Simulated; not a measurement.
# Li2CuC2O6, r2SCAN: a self-consistent calculation at fixed positions

Program: an electronic-structure code (development build), plane waves with its own PAW datasets. The cell is a known structure type with other elements put in, at an estimated volume. It was generated, and needn't be a real material.

## Input

Lengths are in Å, energies in eV and positions fractional. Keys for the starting density, mixing and convergence are left out.

```yaml
crystal:
  lattice:
    - [4.60447418, 0.0, 0.0]
    - [-2.30223659, 3.9875938, 0.0]
    - [-2.30223659, 1.32919494, 5.09517371]
  atoms:
    - { symbol: Li, position: [0.196, 0.804, 0.588], spin: 0.0 }
    - { symbol: Li, position: [0.804, 0.196, 0.412], spin: 0.0 }
    - { symbol: Cu, position: [0.0, 0.0, 0.0], spin: 1.0 }
    - { symbol: C, position: [0.41, 0.59, 0.23], spin: 0.0 }
    - { symbol: C, position: [0.59, 0.41, 0.77], spin: 0.0 }
    - { symbol: O, position: [0.703, 0.682, 0.23], spin: 0.0 }
    - { symbol: O, position: [0.318, 0.791, 0.23], spin: 0.0 }
    - { symbol: O, position: [0.209, 0.297, 0.23], spin: 0.0 }
    - { symbol: O, position: [0.297, 0.318, 0.77], spin: 0.0 }
    - { symbol: O, position: [0.682, 0.209, 0.77], spin: 0.0 }
    - { symbol: O, position: [0.791, 0.703, 0.77], spin: 0.0 }
kpoints:
  mp_grid: { grid: [5, 5, 4], shift: [0.0, 0.0, 0.0] }
magnetization:
  spin_polarized: true
scf:
  occupations: { method: fermi_dirac }
hamiltonian:
  pseudopotentials: { kind: paw }
  xc: r2scan
basis:
  ecutwfc: 500
```

## Result

- Free energy: -10954.5580 eV per cell, -995.8689 eV per atom (its zero depends on the PAW datasets)
- Energy extrapolated to zero smearing: -10954.5225 eV per cell
- Valence electrons: 69
- k-points at the start of the run: 51
- Spin: collinear
- Total spin moment of the cell: about 1.0 μB

Electrons near each atom are the smooth valence density's integral over a sphere (radii in Å: Li 1.40, Cu 1.40, C 1.06, O 0.95). The spheres may overlap, only waves up to 11 Å⁻¹ are summed, and the values aren't ionic charges. The spin moments are the program's own, from other spheres that don't overlap.

| Atom | Electrons | Spin moment, μB |
|---|---|---|
| Li 1 | 2.66 | 0.00 |
| Li 2 | 2.66 | 0.00 |
| Cu 3 | 19.73 | 0.75 |
| C 4 | 7.22 | 0.00 |
| C 5 | 7.22 | 0.00 |
| O 6 | 6.21 | 0.03 |
| O 7 | 6.21 | 0.03 |
| O 8 | 6.21 | 0.03 |
| O 9 | 6.21 | 0.03 |
| O 10 | 6.21 | 0.03 |
| O 11 | 6.21 | 0.03 |

Long-wave Fourier components of the smooth valence density, as its integral over the cell times exp(-iG·r), in electrons:

| h k l | d, Å | Re | Im |
|---|---|---|---|
| 0 0 1 | 5.095 | 17.9 | 0.00 |
| 1 0 0 | 3.858 | 8.38 | 0.00 |
| 0 1 0 | 3.858 | 8.38 | 0.00 |
| 1 -1 -1 | 3.858 | 8.38 | 0.00 |
| 0 1 1 | 3.535 | 22.7 | 0.00 |
| 1 0 -1 | 3.535 | 22.7 | 0.00 |
| 1 -1 0 | 3.535 | 22.7 | 0.00 |
| 1 0 1 | 2.759 | 4.06 | 0.00 |
| 0 1 -1 | 2.759 | 4.06 | 0.00 |
| 1 -1 -2 | 2.759 | 4.06 | 0.00 |
| 0 0 2 | 2.548 | -11.9 | 0.00 |
| 1 -1 1 | 2.426 | 24.3 | 0.00 |
| 0 1 2 | 2.426 | 24.3 | 0.00 |
| 1 0 -2 | 2.426 | 24.3 | 0.00 |

This state isn't known to be the ground state.
